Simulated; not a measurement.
# TiNi, a composed functional: a self-consistent calculation at fixed positions

Program: an electronic-structure code (development build), plane waves with its own PAW datasets. The cell is a known structure type with other elements put in, at an estimated volume. It was generated, and needn't be a real material.

## Input

Lengths are in Å, energies in eV and positions fractional. Keys for the starting density, mixing and convergence are left out.

```yaml
crystal:
  lattice:
    - [3.079567, 0.0, 0.0]
    - [0.0, 3.079567, 0.0]
    - [0.0, 0.0, 2.801033]
  atoms:
    - { symbol: Ti, position: [0.5, 0.5, 0.5] }
    - { symbol: Ni, position: [0.0, 0.0, 0.0] }
kpoints:
  mp_grid: { grid: [6, 6, 6], shift: [0.5, 0.5, 0.0] }
magnetization:
  spin_polarized: false
scf:
  occupations: { method: fermi_dirac }
  lower_state_search: "off"
hamiltonian:
  pseudopotentials: { kind: paw }
  xc: { exchange: r2scan, correlation: pbesol }
basis:
  ecutwfc: 500
```

## Result

- Free energy: -8358.1850 eV per cell, -4179.0925 eV per atom (its zero depends on the PAW datasets)
- Energy extrapolated to zero smearing: -8358.1469 eV per cell
- Valence electrons: 30
- k-points at the start of the run: 24
- Spin: not polarised

Electrons near each atom are the smooth valence density's integral over a sphere (radii in Å: Ti 1.40, Ni 1.38). The spheres may overlap, only waves up to 11 Å⁻¹ are summed, and the values aren't ionic charges.

| Atom | Electrons |
|---|---|
| Ti 1 | 11.06 |
| Ni 2 | 17.93 |

Long-wave Fourier components of the smooth valence density, as its integral over the cell times exp(-iG·r), in electrons:

| h k l | d, Å | Re | Im |
|---|---|---|---|
| 0 1 0 | 3.080 | 6.42 | 0.00 |
| 1 0 0 | 3.080 | 6.42 | 0.00 |
| 0 0 1 | 2.801 | 6.36 | 0.00 |
| 1 1 0 | 2.178 | 16.5 | 0.00 |
| 1 -1 0 | 2.178 | 16.5 | 0.00 |
| 0 1 1 | 2.072 | 15.7 | 0.00 |
| 0 1 -1 | 2.072 | 15.7 | 0.00 |
| 1 0 1 | 2.072 | 15.7 | 0.00 |
| 1 0 -1 | 2.072 | 15.7 | 0.00 |
| 1 1 1 | 1.719 | 5.17 | 0.00 |
| 1 1 -1 | 1.719 | 5.17 | 0.00 |
| 1 -1 1 | 1.719 | 5.17 | 0.00 |
| 1 -1 -1 | 1.719 | 5.17 | 0.00 |
| 0 2 0 | 1.540 | 11.2 | 0.00 |

This state isn't known to be the ground state.
